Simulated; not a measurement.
# Cr8Ta4, PBE: a self-consistent calculation at fixed positions

Program: an electronic-structure code (development build), plane waves with its own PAW datasets. The cell is strained, with displaced atoms. It was generated, and needn't be a real material.

## Input

Lengths are in Å, energies in eV and positions fractional. Keys for the starting density, mixing and convergence are left out.

```yaml
crystal:
  lattice:
    - [4.967549, -0.077318, 0.042626]
    - [-2.550734, 4.300112, -0.027183]
    - [0.069777, -0.011095, 8.318903]
  atoms:
    - { symbol: Cr, position: [0.829428, 0.666877, 0.247663] }
    - { symbol: Cr, position: [0.161445, 0.830415, 0.749696] }
    - { symbol: Cr, position: [0.338229, 0.177123, 0.244889] }
    - { symbol: Cr, position: [0.177394, 0.349462, 0.744827] }
    - { symbol: Cr, position: [0.818757, 0.152397, 0.258086] }
    - { symbol: Cr, position: [0.665003, 0.84025, 0.745325] }
    - { symbol: Ta, position: [0.348599, 0.66591, 0.069886] }
    - { symbol: Ta, position: [0.64986, 0.320956, 0.561609] }
    - { symbol: Ta, position: [0.315467, 0.659559, 0.433794] }
    - { symbol: Ta, position: [0.6517, 0.327292, 0.937783] }
    - { symbol: Cr, position: [0.981013, 0.987225, 0.994972] }
    - { symbol: Cr, position: [0.99164, 0.014305, 0.501753] }
kpoints:
  mp_grid: { grid: [4, 4, 2], shift: [0.5, 0.0, 0.5] }
magnetization:
  spin_polarized: false
scf:
  occupations: { method: fermi_dirac }
  lower_state_search: "off"
hamiltonian:
  pseudopotentials: { kind: paw }
  xc: pbe
basis:
  ecutwfc: 420
```

## Result

- Free energy: -66751.7300 eV per cell, -5562.6442 eV per atom (its zero depends on the PAW datasets)
- Energy extrapolated to zero smearing: -66751.5367 eV per cell
- Valence electrons: 164
- k-points at the start of the run: 16
- Spin: not polarised

Electrons near each atom are the smooth valence density's integral over a sphere (radii in Å: Cr 1.40, Ta 1.40). The spheres may overlap, only waves up to 11 Å⁻¹ are summed, and the values aren't ionic charges.

| Atom | Electrons |
|---|---|
| Cr 1 | 13.83 |
| Cr 2 | 13.78 |
| Cr 3 | 13.82 |
| Cr 4 | 13.82 |
| Cr 5 | 13.83 |
| Cr 6 | 13.86 |
| Ta 7 | 11.12 |
| Ta 8 | 11.12 |
| Ta 9 | 11.13 |
| Ta 10 | 11.09 |
| Cr 11 | 13.76 |
| Cr 12 | 13.81 |

Long-wave Fourier components of the smooth valence density, as its integral over the cell times exp(-iG·r), in electrons:

| h k l | d, Å | Re | Im |
|---|---|---|---|
| 0 0 1 | 8.318 | -1.03 | -0.26 |
| 1 -1 0 | 4.349 | 16.6 | 2.55 |
| 0 1 0 | 4.260 | 15.8 | -0.16 |
| 1 0 0 | 4.233 | 12.5 | 1.54 |
| 0 0 2 | 4.159 | -20.4 | -1.11 |
| 1 -1 1 | 3.880 | -5.42 | -2.54 |
| 1 -1 -1 | 3.829 | 8.87 | -1.76 |
| 0 1 -1 | 3.795 | 7.26 | 2.01 |
| 1 0 1 | 3.793 | 6.87 | 2.15 |
| 0 1 1 | 3.788 | -7.61 | 2.70 |
| 1 0 -1 | 3.752 | -10.2 | -0.12 |
| 1 -1 2 | 3.030 | 1.03 | -1.28 |
| 1 0 2 | 2.986 | 0.30 | 3.28 |
| 1 -1 -2 | 2.982 | 0.89 | 1.96 |

This state isn't known to be the ground state.
